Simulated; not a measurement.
# AsLu, a composed functional: a self-consistent calculation at fixed positions

Program: an electronic-structure code (development build), plane waves with its own PAW datasets. The cell is a known structure type with other elements put in, then strained and with its atoms displaced. It was generated, and needn't be a real material.

## Input

Lengths are in Å, energies in eV and positions fractional. Keys for the starting density, mixing and convergence are left out.

```yaml
crystal:
  lattice:
    - [0.006056, 2.843365, 2.835217]
    - [2.833048, 0.00267, 2.838603]
    - [2.844509, 2.858211, -0.00879]
  atoms:
    - { symbol: As, position: [0.494293, 0.452257, 0.483766] }
    - { symbol: Lu, position: [0.923045, 0.016267, 0.994832] }
kpoints:
  mp_grid: { grid: [3, 3, 3], shift: [0, 0, 0] }
magnetization:
  spin_polarized: false
scf:
  occupations: { method: fermi_dirac, width: 0.0264 }
hamiltonian:
  pseudopotentials: { kind: paw }
  xc: { exchange: pbe, correlation: pbe, exx: { coeff: 0.125 } }
basis:
  ecutwfc: 420
```

## Result

The hybrid ran on the mesh above. Its free energy and density were then corrected to a 6×6×6 mesh, by adding the change that a PBE run showed between the two meshes.

- Free energy: -19590.6998 eV per cell, -9795.3499 eV per atom (its zero depends on the PAW datasets)
- Valence electrons: 40
- k-points at the start of the run: 14
- Spin: not polarised

Electrons near each atom are the smooth valence density's integral over a sphere (radii in Å: As 1.40, Lu 1.40). The spheres may overlap, only waves up to 11 Å⁻¹ are summed, and the values aren't ionic charges.

| Atom | Electrons |
|---|---|
| As 1 | 14.35 |
| Lu 2 | 22.85 |

Long-wave Fourier components of the smooth valence density, as its integral over the cell times exp(-iG·r), in electrons:

| h k l | d, Å | Re | Im |
|---|---|---|---|
| 0 0 1 | 3.295 | 7.32 | -0.52 |
| 1 1 1 | 3.282 | 6.77 | 2.69 |
| 0 1 0 | 3.278 | 7.66 | -5.05 |
| 1 0 0 | 3.272 | 5.19 | 8.02 |
| 1 0 1 | 2.849 | 24.2 | 9.52 |
| 1 1 0 | 2.841 | 24.6 | 9.39 |
| 0 1 1 | 2.836 | 25.5 | 2.68 |
| 0 1 -1 | 2.016 | 19.6 | -0.29 |
| 1 1 2 | 2.016 | 17.5 | 9.13 |
| 1 0 -1 | 2.009 | 18.5 | 5.03 |
| 2 1 1 | 2.008 | 14.2 | 13.1 |
| 1 2 1 | 2.005 | 17.2 | 8.65 |
| 1 -1 0 | 2.004 | 17.4 | 5.09 |
| 1 0 2 | 1.722 | 3.24 | 4.08 |

This state isn't known to be the ground state.
